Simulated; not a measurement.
# Si4Pt4, PBE: a self-consistent calculation at fixed positions

Program: an electronic-structure code (development build), plane waves with its own PAW datasets. The cell is strained, with displaced atoms. It was generated, and needn't be a real material.

## Input

Lengths are in Å, energies in eV and positions fractional. Keys for the starting density, mixing and convergence are left out.

```yaml
crystal:
  lattice:
    - [5.812615, 0.000505, -0.052321]
    - [0.000476, 5.586377, -0.03692]
    - [-0.031723, -0.023746, 3.564917]
  atoms:
    - { symbol: Si, position: [0.594243, 0.197008, 0.246399] }
    - { symbol: Si, position: [0.448588, 0.825009, 0.757284] }
    - { symbol: Si, position: [0.072866, 0.306836, 0.767948] }
    - { symbol: Si, position: [0.923186, 0.671467, 0.240414] }
    - { symbol: Pt, position: [0.201315, 0.990852, 0.253357] }
    - { symbol: Pt, position: [0.818476, 0.995046, 0.77518] }
    - { symbol: Pt, position: [0.726289, 0.505687, 0.752386] }
    - { symbol: Pt, position: [0.325819, 0.516236, 0.28558] }
kpoints:
  mp_grid: { grid: [3, 3, 5], shift: [0.5, 0.0, 0.0] }
magnetization:
  spin_polarized: false
scf:
  occupations: { method: fermi_dirac }
  lower_state_search: "off"
hamiltonian:
  pseudopotentials: { kind: paw }
  xc: pbe
basis:
  ecutwfc: 420
```

## Result

- Free energy: -52639.5219 eV per cell, -6579.9402 eV per atom (its zero depends on the PAW datasets)
- Energy extrapolated to zero smearing: -52639.4865 eV per cell
- Valence electrons: 88
- k-points at the start of the run: 23
- Spin: not polarised

Electrons near each atom are the smooth valence density's integral over a sphere (radii in Å: Si 1.40, Pt 1.40). The spheres may overlap, only waves up to 11 Å⁻¹ are summed, and the values aren't ionic charges.

| Atom | Electrons |
|---|---|
| Si 1 | 3.77 |
| Si 2 | 3.92 |
| Si 3 | 3.93 |
| Si 4 | 4.08 |
| Pt 5 | 17.32 |
| Pt 6 | 17.49 |
| Pt 7 | 17.59 |
| Pt 8 | 17.29 |

Long-wave Fourier components of the smooth valence density, as the integral over the cell of the density times exp(-iG·r), in electrons:

| h k l | d, Å | Re | Im |
|---|---|---|---|
| 1 0 0 | 5.812 | 1.75 | 1.57 |
| 0 1 0 | 5.586 | -0.06 | 3.19 |
| 1 -1 0 | 4.027 | 13.9 | -1.49 |
| 1 1 0 | 4.027 | 16.0 | -2.54 |
| 0 0 1 | 3.564 | -0.48 | 0.17 |
| 1 0 -1 | 3.063 | 40.8 | -0.27 |
| 0 1 -1 | 3.023 | 2.74 | -0.06 |
| 1 0 1 | 3.014 | -36.6 | 8.45 |
| 0 1 1 | 2.987 | 4.62 | -0.41 |
| 2 0 0 | 2.906 | -29.4 | 7.22 |
| 0 2 0 | 2.793 | 37.9 | -1.00 |
| 1 1 -1 | 2.699 | -2.76 | 3.64 |
| 1 -1 -1 | 2.673 | 1.83 | -0.84 |
| 1 -1 1 | 2.665 | -2.10 | -0.24 |

This state isn't known to be the ground state.
